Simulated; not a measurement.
# Y4Li4Ti4, PBE: a self-consistent calculation at fixed positions

Program: an electronic-structure code (development build), plane waves with its own PAW datasets. The cell is a known structure type with other elements put in, at an estimated volume. It was generated, and needn't be a real material.

## Input

Lengths are in Å, energies in eV and positions fractional. Keys for the starting density, mixing and convergence are left out.

```yaml
crystal:
  lattice:
    - [3.97418095, 0.0, 7.48900927]
    - [0.0, 3.97418095, 0.0]
    - [3.97418095, 0.0, -7.48900927]
  atoms:
    - { symbol: "Y", position: [0.454, 0.25, 0.796] }
    - { symbol: "Y", position: [0.954, 0.25, 0.296] }
    - { symbol: "Y", position: [0.046, 0.75, 0.704] }
    - { symbol: "Y", position: [0.546, 0.75, 0.204] }
    - { symbol: Li, position: [0.2535, 0.25, 0.9965] }
    - { symbol: Li, position: [0.7535, 0.25, 0.4965] }
    - { symbol: Li, position: [0.2465, 0.75, 0.5035] }
    - { symbol: Li, position: [0.7465, 0.75, 0.0035] }
    - { symbol: Ti, position: [0.375, 0.25, 0.375], spin: 1.0 }
    - { symbol: Ti, position: [0.875, 0.25, 0.875], spin: 1.0 }
    - { symbol: Ti, position: [0.125, 0.75, 0.125], spin: 1.0 }
    - { symbol: Ti, position: [0.625, 0.75, 0.625], spin: 1.0 }
kpoints:
  mp_grid: { grid: [3, 5, 3], shift: [0.5, 0.5, 0.5] }
magnetization:
  spin_polarized: true
scf:
  occupations: { method: fermi_dirac }
hamiltonian:
  pseudopotentials: { kind: paw }
  xc: pbe
basis:
  ecutwfc: 420
```

## Result

- Free energy: -26207.4836 eV per cell, -2183.9570 eV per atom (its zero depends on the PAW datasets)
- Energy extrapolated to zero smearing: -26207.1494 eV per cell
- Valence electrons: 104
- k-points at the start of the run: 12
- Spin: collinear
- Total spin moment of the cell: about 1.2 μB

Electrons near each atom are the smooth valence density's integral over a sphere (radii in Å: Y 1.40, Li 1.40, Ti 1.40). The spheres may overlap, only waves up to 11 Å⁻¹ are summed, and the values aren't ionic charges. The spin moments are the program's own, from other spheres that don't overlap.

| Atom | Electrons | Spin moment, μB |
|---|---|---|
| Y 1 | 8.93 | 0.10 |
| Y 2 | 8.93 | 0.10 |
| Y 3 | 8.93 | 0.10 |
| Y 4 | 8.93 | 0.10 |
| Li 5 | 3.10 | 0.03 |
| Li 6 | 3.10 | 0.03 |
| Li 7 | 3.10 | 0.03 |
| Li 8 | 3.10 | 0.03 |
| Ti 9 | 10.87 | -0.03 |
| Ti 10 | 10.87 | -0.03 |
| Ti 11 | 10.87 | -0.03 |
| Ti 12 | 10.87 | -0.03 |

Long-wave Fourier components of the smooth valence density, as its integral over the cell times exp(-iG·r), in electrons:

| h k l | d, Å | Re | Im |
|---|---|---|---|
| 1 0 -1 | 7.489 | 22.6 | 0.00 |
| 2 0 -2 | 3.744 | 14.8 | 0.00 |
| 2 0 0 | 3.510 | 12.5 | 0.00 |
| 0 0 2 | 3.510 | -12.5 | 0.00 |
| 1 1 -1 | 3.510 | 12.5 | 0.00 |
| 1 -1 -1 | 3.510 | -12.5 | 0.00 |
| 1 1 1 | 2.810 | 1.01 | 0.00 |
| 1 -1 1 | 2.810 | -1.01 | 0.00 |
| 3 0 -1 | 2.725 | -16.4 | 0.00 |
| 1 0 -3 | 2.725 | 16.4 | 0.00 |
| 2 1 -2 | 2.725 | -16.4 | 0.00 |
| 2 -1 -2 | 2.725 | 16.4 | 0.00 |
| 0 1 2 | 2.631 | 35.6 | 0.00 |
| 0 1 -2 | 2.631 | -35.6 | 0.00 |

This state isn't known to be the ground state.
